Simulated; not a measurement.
# SmO6C3H3, PBE: a self-consistent calculation at fixed positions

Program: an electronic-structure code (development build), plane waves with its own PAW datasets. The cell is disordered. It was generated, and needn't be a real material.

## Input

Lengths are in Å, energies in eV and positions fractional. Keys for the starting density, mixing and convergence are left out.

```yaml
crystal:
  lattice:
    - [5.096685, -0.055632, -0.603507]
    - [-0.300826, 6.034795, -0.085177]
    - [-0.593004, -1.745862, 4.726416]
  atoms:
    - { symbol: Sm, position: [0.506736, 0.438913, 0.298352] }
    - { symbol: O, position: [0.493969, 0.182809, 0.689416] }
    - { symbol: O, position: [0.602265, 0.959907, 0.327808] }
    - { symbol: O, position: [0.270823, 0.875787, 0.518073] }
    - { symbol: O, position: [0.106153, 0.346128, 0.704896] }
    - { symbol: O, position: [0.101196, 0.077501, 0.321751] }
    - { symbol: O, position: [0.080342, 0.617598, 0.579365] }
    - { symbol: C, position: [0.931683, 0.224199, 0.025671] }
    - { symbol: C, position: [0.870157, 0.885726, 0.723846] }
    - { symbol: C, position: [0.429561, 0.737883, 0.90304] }
    - { symbol: H, position: [0.96002, 0.803943, 0.054703] }
    - { symbol: H, position: [0.959969, 0.632503, 0.216118] }
    - { symbol: H, position: [0.737146, 0.942829, 0.038273] }
kpoints:
  mp_grid: { grid: [4, 3, 4], shift: [0.5, 0.5, 0.5] }
magnetization:
  spin_polarized: false
scf:
  occupations: { method: fermi_dirac }
  lower_state_search: "off"
hamiltonian:
  pseudopotentials: { kind: paw }
  xc: pbe
basis:
  ecutwfc: 420
```

## Result

- Free energy: -12409.1780 eV per cell, -954.5522 eV per atom (its zero depends on the PAW datasets)
- Energy extrapolated to zero smearing: -12408.6748 eV per cell
- Valence electrons: 67
- k-points at the start of the run: 24
- Spin: not polarised

Electrons near each atom are the smooth valence density's integral over a sphere (radii in Å: Sm 1.40, O 0.95, C 1.06, H 0.66). The spheres may overlap, only waves up to 11 Å⁻¹ are summed, and the values aren't ionic charges.

| Atom | Electrons |
|---|---|
| Sm 1 | 13.39 |
| O 2 | 5.25 |
| O 3 | 5.28 |
| O 4 | 5.24 |
| O 5 | 5.21 |
| O 6 | 5.26 |
| O 7 | 5.32 |
| C 8 | 3.07 |
| C 9 | 3.04 |
| C 10 | 2.99 |
| H 11 | 0.48 |
| H 12 | 0.46 |
| H 13 | 0.48 |

Long-wave Fourier components of the smooth valence density, as its integral over the cell times exp(-iG·r), in electrons:

| h k l | d, Å | Re | Im |
|---|---|---|---|
| 0 1 0 | 5.595 | 0.57 | -4.11 |
| 1 0 0 | 4.948 | -5.59 | -7.27 |
| 0 0 1 | 4.588 | -14.7 | -4.43 |
| 0 1 -1 | 4.458 | 1.13 | -3.29 |
| 1 -1 0 | 4.016 | 2.57 | -0.06 |
| 1 0 -1 | 3.907 | -2.70 | -1.94 |
| 1 1 -1 | 3.555 | 5.23 | 8.00 |
| 1 1 0 | 3.459 | 3.45 | 4.16 |
| 1 -1 1 | 3.113 | 1.20 | -3.64 |
| 0 1 1 | 3.035 | -1.81 | -1.40 |
| 1 0 1 | 2.999 | 5.28 | 15.5 |
| 1 -1 -1 | 2.939 | 5.55 | 17.3 |
| 0 2 -1 | 2.923 | -9.76 | 13.3 |
| 0 2 0 | 2.797 | 4.27 | 6.12 |

This state isn't known to be the ground state.
